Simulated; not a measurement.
# AgCd, PBE: a self-consistent calculation at fixed positions

Program: an electronic-structure code (development build), plane waves with its own PAW datasets. The cell matches entry 9008796 of the Crystallography Open Database, at 0.981 times its volume per atom.

## Input

Lengths are in Å, energies in eV and positions fractional. Keys for the starting density, mixing and convergence are left out.

```yaml
crystal:
  lattice:
    - [3.308981, 0.0, 0.0]
    - [0.0, 3.308981, 0.0]
    - [0.0, 0.0, 3.308981]
  atoms:
    - { symbol: Ag, position: [0.0, 0.0, 0.0] }
    - { symbol: Cd, position: [0.5, 0.5, 0.5] }
kpoints:
  mp_grid: { grid: [5, 5, 5], shift: [0.5, 0.5, 0.5] }
magnetization:
  spin_polarized: false
scf:
  occupations: { method: fermi_dirac }
  lower_state_search: "off"
hamiltonian:
  pseudopotentials: { kind: paw }
  xc: pbe
basis:
  ecutwfc: 420
```

## Result

- Free energy: -15845.0661 eV per cell, -7922.5330 eV per atom (its zero depends on the PAW datasets)
- Energy extrapolated to zero smearing: -15845.0534 eV per cell
- Valence electrons: 39
- k-points at the start of the run: 10
- Spin: not polarised

Electrons near each atom are the smooth valence density's integral over a sphere (radii in Å: Ag 1.40, Cd 1.40). The spheres may overlap, only waves up to 11 Å⁻¹ are summed, and the values aren't ionic charges.

| Atom | Electrons |
|---|---|
| Ag 1 | 18.12 |
| Cd 2 | 18.82 |

Long-wave Fourier components of the smooth valence density, as its integral over the cell times exp(-iG·r), in electrons:

| h k l | d, Å | Re | Im |
|---|---|---|---|
| 0 0 1 | 3.309 | -0.81 | 0.00 |
| 0 1 0 | 3.309 | -0.81 | 0.00 |
| 1 0 0 | 3.309 | -0.81 | 0.00 |
| 0 1 1 | 2.340 | 21.0 | 0.00 |
| 0 1 -1 | 2.340 | 21.0 | 0.00 |
| 1 0 1 | 2.340 | 21.0 | 0.00 |
| 1 0 -1 | 2.340 | 21.0 | 0.00 |
| 1 1 0 | 2.340 | 21.0 | 0.00 |
| 1 -1 0 | 2.340 | 21.0 | 0.00 |
| 1 1 1 | 1.910 | -0.89 | 0.00 |
| 1 1 -1 | 1.910 | -0.89 | 0.00 |
| 1 -1 1 | 1.910 | -0.89 | 0.00 |
| 1 -1 -1 | 1.910 | -0.89 | 0.00 |
| 0 0 2 | 1.655 | 13.2 | 0.00 |

This state isn't known to be the ground state.
